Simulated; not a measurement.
# CsO2, PBEsol: a self-consistent calculation at fixed positions

Program: an electronic-structure code (development build), plane waves with its own PAW datasets. The cell is strained, with displaced atoms. It was generated, and needn't be a real material.

## Input

Lengths are in Å, energies in eV and positions fractional. Keys for the starting density, mixing and convergence are left out.

```yaml
crystal:
  lattice:
    - [-0.042143, 4.588728, -0.009439]
    - [4.390046, -0.042143, 0.058403]
    - [2.12601, 2.28104, -3.660666]
  atoms:
    - { symbol: Cs, position: [0.98059, 0.979355, 0.001083] }
    - { symbol: O, position: [0.434597, 0.426569, 0.16123] }
    - { symbol: O, position: [0.574685, 0.599392, 0.844044] }
kpoints:
  mp_grid: { grid: [5, 5, 5], shift: [0.0, 0.0, 0.5] }
magnetization:
  spin_polarized: false
scf:
  occupations: { method: gaussian, width: 0.0702 }
  lower_state_search: "off"
hamiltonian:
  pseudopotentials: { kind: paw }
  xc: pbesol
basis:
  ecutwfc: 420
```

## Result

- Free energy: -6704.1718 eV per cell, -2234.7239 eV per atom (its zero depends on the PAW datasets)
- Energy extrapolated to zero smearing: -6704.1591 eV per cell
- Valence electrons: 21
- k-points at the start of the run: 63
- Spin: not polarised

Electrons near each atom are the smooth valence density's integral over a sphere (radii in Å: Cs 1.40, O 0.95). The spheres may overlap, only waves up to 11 Å⁻¹ are summed, and the values aren't ionic charges.

| Atom | Electrons |
|---|---|
| Cs 1 | 6.69 |
| O 2 | 6.16 |
| O 3 | 6.16 |

Long-wave Fourier components of the smooth valence density, as its integral over the cell times exp(-iG·r), in electrons:

| h k l | d, Å | Re | Im |
|---|---|---|---|
| 1 0 1 | 3.901 | -3.89 | 0.91 |
| 1 0 0 | 3.888 | -4.48 | 0.81 |
| 0 1 0 | 3.815 | -3.99 | 1.26 |
| 0 1 1 | 3.728 | -4.44 | 1.39 |
| 0 0 1 | 3.684 | 9.25 | -0.11 |
| 1 -1 0 | 3.201 | 12.4 | 0.44 |
| 1 1 1 | 3.142 | 12.0 | -0.34 |
| 1 -1 1 | 2.443 | 4.89 | 0.09 |
| 1 1 0 | 2.410 | 5.47 | -0.02 |
| 1 -1 -1 | 2.391 | 6.00 | 0.30 |
| 1 1 2 | 2.372 | 5.14 | -0.16 |
| 2 0 1 | 2.294 | 8.01 | -0.20 |
| 0 2 1 | 2.194 | 7.37 | -0.89 |
| 1 0 2 | 2.169 | 1.31 | 0.09 |

This state isn't known to be the ground state.
